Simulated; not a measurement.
# CeGa6, PBE +U: a self-consistent calculation at fixed positions

Program: an electronic-structure code (development build), plane waves with its own PAW datasets. The cell is a known structure type with other elements put in, at an estimated volume. It was generated, and needn't be a real material.

## Input

Lengths are in Å, energies in eV and positions fractional. Keys for the starting density, mixing and convergence are left out.

```yaml
crystal:
  lattice:
    - [5.14191168, 0.0, 0.0]
    - [0.0, 5.14191168, 0.0]
    - [0.0, 0.0, 5.14191168]
  atoms:
    - { symbol: Ce, position: [0.5, 0.5, 0.5], spin: 1.0 }
    - { symbol: Ga, position: [0.0, 0.0, 0.3019] }
    - { symbol: Ga, position: [0.0, 0.0, 0.6981] }
    - { symbol: Ga, position: [0.3019, 0.0, 0.0] }
    - { symbol: Ga, position: [0.6981, 0.0, 0.0] }
    - { symbol: Ga, position: [0.0, 0.3019, 0.0] }
    - { symbol: Ga, position: [0.0, 0.6981, 0.0] }
kpoints:
  mp_grid: { grid: [4, 4, 4], shift: [0.5, 0.5, 0.5] }
magnetization:
  spin_polarized: true
scf:
  occupations: { method: fermi_dirac }
hamiltonian:
  pseudopotentials: { kind: paw }
  xc: pbe
  hubbard:
    projectors: all-electron-ortho-atomic
    sites: [{ species: Ce, l: f, u_eff: 3.0 }]
basis:
  ecutwfc: 420
```

## Result

- Free energy: -29264.2469 eV per cell, -4180.6067 eV per atom (its zero depends on the PAW datasets)
- Energy extrapolated to zero smearing: -29264.2145 eV per cell
- Valence electrons: 90
- k-points at the start of the run: 32 (the crystal's symmetry wasn't imposed)
- Spin: collinear
- Total spin moment of the cell: about 1.2 μB

Electrons near each atom are the smooth valence density's integral over a sphere (radii in Å: Ce 1.40, Ga 1.40). The spheres may overlap, only waves up to 11 Å⁻¹ are summed, and the values aren't ionic charges. The spin moments are the program's own, from other spheres that don't overlap.

| Atom | Electrons | Spin moment, μB |
|---|---|---|
| Ce 1 | 9.25 | 1.26 |
| Ga 2 | 13.35 | 0.00 |
| Ga 3 | 13.35 | 0.00 |
| Ga 4 | 13.34 | 0.00 |
| Ga 5 | 13.34 | 0.00 |
| Ga 6 | 13.35 | 0.00 |
| Ga 7 | 13.35 | 0.00 |

Eigenvalues of the Hubbard occupation matrices (spin up; spin down):

- Ce 1 4f: 0.01 0.01 0.01 0.01 0.01 0.23 1.00; 0.00 0.00 0.00 0.01 0.01 0.01 0.01

Long-wave Fourier components of the smooth valence density, as its integral over the cell times exp(-iG·r), in electrons:

| h k l | d, Å | Re | Im |
|---|---|---|---|
| 0 0 1 | 5.142 | 29.8 | 0.00 |
| 0 1 0 | 5.142 | 29.8 | 0.00 |
| 1 0 0 | 5.142 | 29.8 | 0.00 |
| 0 1 1 | 3.636 | 13.1 | 0.00 |
| 0 1 -1 | 3.636 | 13.1 | 0.00 |
| 1 0 1 | 3.636 | 13.1 | 0.00 |
| 1 0 -1 | 3.636 | 13.1 | 0.00 |
| 1 1 0 | 3.636 | 13.1 | 0.00 |
| 1 -1 0 | 3.636 | 13.1 | 0.00 |
| 1 1 1 | 2.969 | -22.0 | 0.00 |
| 1 1 -1 | 2.969 | -22.0 | 0.00 |
| 1 -1 1 | 2.969 | -22.0 | 0.00 |
| 1 -1 -1 | 2.969 | -22.0 | 0.00 |
| 0 0 2 | 2.571 | 23.5 | 0.00 |

This state isn't known to be the ground state. An open f shell has many self-consistent states, and a run often ends in a higher one.
